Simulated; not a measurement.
# DyBr6SbRb2, PBE: a self-consistent calculation at fixed positions

Program: an electronic-structure code (development build), plane waves with its own PAW datasets. The cell is a known structure type with other elements put in, then strained and with its atoms displaced. It was generated, and needn't be a real material.

## Input

Lengths are in Å, energies in eV and positions fractional. Keys for the starting density, mixing and convergence are left out.

```yaml
crystal:
  lattice:
    - [-0.050079, 7.908735, -0.152719]
    - [7.849621, -0.050079, -0.005963]
    - [3.904043, 4.038744, -5.564602]
  atoms:
    - { symbol: Dy, position: [0.969388, 0.991324, 0.054775] }
    - { symbol: Br, position: [0.291478, 0.262393, 0.446676] }
    - { symbol: Br, position: [0.770117, 0.759324, 0.504914] }
    - { symbol: Sb, position: [0.572756, 0.545078, 0.901889] }
    - { symbol: Br, position: [0.253296, 0.268097, 0.003997] }
    - { symbol: Br, position: [0.262965, 0.739259, 0.997962] }
    - { symbol: Br, position: [0.721952, 0.718811, 0.038597] }
    - { symbol: Br, position: [0.748579, 0.263672, 0.979998] }
    - { symbol: Rb, position: [0.795859, 0.262129, 0.4761] }
    - { symbol: Rb, position: [0.283725, 0.741238, 0.45448] }
kpoints:
  mp_grid: { grid: [3, 3, 4], shift: [0.0, 0.5, 0.0] }
magnetization:
  spin_polarized: false
scf:
  occupations: { method: fermi_dirac }
  lower_state_search: "off"
hamiltonian:
  pseudopotentials: { kind: paw }
  xc: pbe
basis:
  ecutwfc: 420
```

## Result

- Free energy: -40329.4583 eV per cell, -4032.9458 eV per atom (its zero depends on the PAW datasets)
- Energy extrapolated to zero smearing: -40329.0426 eV per cell
- Valence electrons: 95
- k-points at the start of the run: 19
- Spin: not polarised

Electrons near each atom are the smooth valence density's integral over a sphere (radii in Å: Dy 1.40, Br 1.40, Sb 1.40, Rb 1.40). The spheres may overlap, only waves up to 11 Å⁻¹ are summed, and the values aren't ionic charges.

| Atom | Electrons |
|---|---|
| Dy 1 | 18.04 |
| Br 2 | 6.08 |
| Br 3 | 6.55 |
| Sb 4 | 13.38 |
| Br 5 | 6.14 |
| Br 6 | 6.10 |
| Br 7 | 6.15 |
| Br 8 | 6.18 |
| Rb 9 | 7.42 |
| Rb 10 | 7.43 |

Long-wave Fourier components of the smooth valence density, as its integral over the cell times exp(-iG·r), in electrons:

| h k l | d, Å | Re | Im |
|---|---|---|---|
| 1 0 1 | 6.534 | 0.69 | -4.53 |
| 0 1 1 | 6.388 | 3.74 | -8.71 |
| 0 1 0 | 6.377 | 1.40 | 4.35 |
| 1 0 0 | 6.295 | 3.73 | 8.66 |
| 1 -1 0 | 5.605 | 26.8 | 2.77 |
| 1 1 1 | 5.534 | 26.7 | -3.34 |
| 0 0 1 | 5.482 | 23.9 | -3.92 |
| 1 -1 1 | 3.972 | 26.8 | -0.19 |
| 1 1 2 | 3.952 | 25.2 | 2.14 |
| 2 0 1 | 3.952 | 26.8 | -7.65 |
| 0 2 1 | 3.925 | 27.1 | -0.70 |
| 1 -1 -1 | 3.868 | 22.2 | -0.83 |
| 1 1 0 | 3.840 | 24.6 | -5.37 |
| 2 -1 1 | 3.410 | 6.48 | -0.21 |

This state isn't known to be the ground state.
